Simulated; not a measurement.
# Ta2O7SrLi2, r2SCAN: a self-consistent calculation at fixed positions

Program: an electronic-structure code (development build), plane waves with its own PAW datasets. The cell matches entry 7221013 of the Crystallography Open Database, at 0.991 times its volume per atom.

## Input

Lengths are in Å, energies in eV and positions fractional. Keys for the starting density, mixing and convergence are left out.

```yaml
crystal:
  lattice:
    - [0.0, 3.938473, 0.0]
    - [3.938473, 0.0, 0.0]
    - [1.969237, 1.969237, -9.073675]
  atoms:
    - { symbol: Ta, position: [0.38532, 0.38532, 0.22936] }
    - { symbol: Ta, position: [0.61468, 0.61468, 0.77064] }
    - { symbol: O, position: [0.2817, 0.2817, 0.4366] }
    - { symbol: O, position: [0.7183, 0.7183, 0.5634] }
    - { symbol: O, position: [0.6014, 0.1014, 0.7972] }
    - { symbol: O, position: [0.1014, 0.6014, 0.7972] }
    - { symbol: O, position: [0.3986, 0.8986, 0.2028] }
    - { symbol: O, position: [0.8986, 0.3986, 0.2028] }
    - { symbol: Sr, position: [0.0, 0.0, 0.0] }
    - { symbol: O, position: [0.5, 0.5, 0.0] }
    - { symbol: Li, position: [0.75, 0.25, 0.5] }
    - { symbol: Li, position: [0.25, 0.75, 0.5] }
kpoints:
  mp_grid: { grid: [5, 5, 2], shift: [0.5, 0.5, 0.5] }
magnetization:
  spin_polarized: false
scf:
  occupations: { method: fermi_dirac }
  lower_state_search: "off"
hamiltonian:
  pseudopotentials: { kind: paw }
  xc: r2scan
basis:
  ecutwfc: 500
```

## Result

- Free energy: -27852.4279 eV per cell, -2321.0357 eV per atom (its zero depends on the PAW datasets)
- Energy extrapolated to zero smearing: -27852.4279 eV per cell
- Valence electrons: 84
- k-points at the start of the run: 15
- Spin: not polarised

Electrons near each atom are the smooth valence density's integral over a sphere (radii in Å: Ta 1.40, O 0.95, Sr 1.40, Li 1.40). The spheres may overlap, only waves up to 11 Å⁻¹ are summed, and the values aren't ionic charges.

| Atom | Electrons |
|---|---|
| Ta 1 | 11.94 |
| Ta 2 | 11.94 |
| O 3 | 5.80 |
| O 4 | 5.80 |
| O 5 | 5.84 |
| O 6 | 5.84 |
| O 7 | 5.84 |
| O 8 | 5.84 |
| Sr 9 | 8.06 |
| O 10 | 5.81 |
| Li 11 | 3.24 |
| Li 12 | 3.24 |

Long-wave Fourier components of the smooth valence density, as its integral over the cell times exp(-iG·r), in electrons:

| h k l | d, Å | Re | Im |
|---|---|---|---|
| 0 0 1 | 9.074 | 8.37 | 0.00 |
| 0 0 2 | 4.537 | -11.1 | 0.00 |
| 0 1 0 | 3.849 | -13.4 | 0.00 |
| 1 0 0 | 3.849 | -13.4 | 0.00 |
| 0 1 1 | 3.849 | -13.4 | 0.00 |
| 1 0 1 | 3.849 | -13.4 | 0.00 |
| 0 1 2 | 3.301 | 13.6 | 0.00 |
| 0 1 -1 | 3.301 | 13.6 | 0.00 |
| 1 0 2 | 3.301 | 13.6 | 0.00 |
| 1 0 -1 | 3.301 | 13.6 | 0.00 |
| 0 0 3 | 3.025 | -16.9 | 0.00 |
| 1 1 1 | 2.785 | 8.15 | 0.00 |
| 1 -1 0 | 2.785 | 8.15 | 0.00 |
| 0 1 3 | 2.669 | 2.64 | 0.00 |

This state isn't known to be the ground state.
